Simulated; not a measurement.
# SrFeO2, PBE +U: a self-consistent calculation at fixed positions

Program: an electronic-structure code (development build), plane waves with its own PAW datasets. The cell is strained, with displaced atoms. It was generated, and needn't be a real material.

## Input

Lengths are in Å, energies in eV and positions fractional. Keys for the starting density, mixing and convergence are left out.

```yaml
crystal:
  lattice:
    - [3.946246, 0.009574, 0.004911]
    - [0.009574, 3.949145, 0.010347]
    - [0.004276, 0.009008, 3.425656]
  atoms:
    - { symbol: Sr, position: [0.491366, 0.505505, 0.525151] }
    - { symbol: Fe, position: [0.024133, 0.997909, 0.970219] }
    - { symbol: O, position: [0.522243, 0.919313, 0.966956] }
    - { symbol: O, position: [0.966873, 0.465583, 0.068511] }
kpoints:
  mp_grid: { grid: [5, 5, 5], shift: [0.5, 0.0, 0.5] }
magnetization:
  spin_polarized: true
scf:
  occupations: { method: methfessel_paxton, width: 0.048 }
hamiltonian:
  pseudopotentials: { kind: paw }
  xc: pbe
  hubbard:
    projectors: all-electron-ortho-atomic
    sites: [{ species: Fe, l: d, u_eff: 5.96 }]
basis:
  ecutwfc: 420
```

## Result

- Free energy: -9159.6785 eV per cell, -2289.9196 eV per atom (its zero depends on the PAW datasets)
- Energy extrapolated to zero smearing: -9159.6785 eV per cell
- Valence electrons: 38
- k-points at the start of the run: 63
- Spin: collinear
- Total spin moment of the cell: about 4.0 μB

Electrons near each atom are the smooth valence density's integral over a sphere (radii in Å: Sr 1.40, Fe 1.40, O 0.95). The spheres may overlap, only waves up to 11 Å⁻¹ are summed, and the values aren't ionic charges. The spin moments are the program's own, from other spheres that don't overlap.

| Atom | Electrons | Spin moment, μB |
|---|---|---|
| Sr 1 | 8.26 | 0.00 |
| Fe 2 | 15.75 | 3.25 |
| O 3 | 5.75 | 0.09 |
| O 4 | 5.72 | 0.10 |

Eigenvalues of the Hubbard occupation matrices (spin up; spin down):

- Fe 2 3d: 0.96 0.99 1.00 1.00 1.00; 0.04 0.05 0.08 0.18 0.93

Long-wave Fourier components of the smooth valence density, as its integral over the cell times exp(-iG·r), in electrons:

| h k l | d, Å | Re | Im |
|---|---|---|---|
| 0 1 0 | 3.949 | 6.06 | 1.77 |
| 1 0 0 | 3.946 | 6.40 | -0.47 |
| 0 0 1 | 3.426 | 15.7 | 2.03 |
| 1 1 0 | 2.798 | 7.06 | -4.80 |
| 1 -1 0 | 2.785 | 7.17 | 1.27 |
| 0 1 1 | 2.594 | 13.0 | 4.89 |
| 1 0 1 | 2.590 | 14.0 | -1.23 |
| 1 0 -1 | 2.584 | 12.9 | 1.21 |
| 0 1 -1 | 2.581 | 14.6 | -2.56 |
| 1 1 1 | 2.173 | 0.06 | -1.03 |
| 1 -1 -1 | 2.163 | 0.50 | -2.62 |
| 1 1 -1 | 2.161 | 0.27 | -6.47 |
| 1 -1 1 | 2.159 | 0.14 | 3.24 |
| 0 2 0 | 1.974 | 15.0 | 3.86 |

This state isn't known to be the ground state.
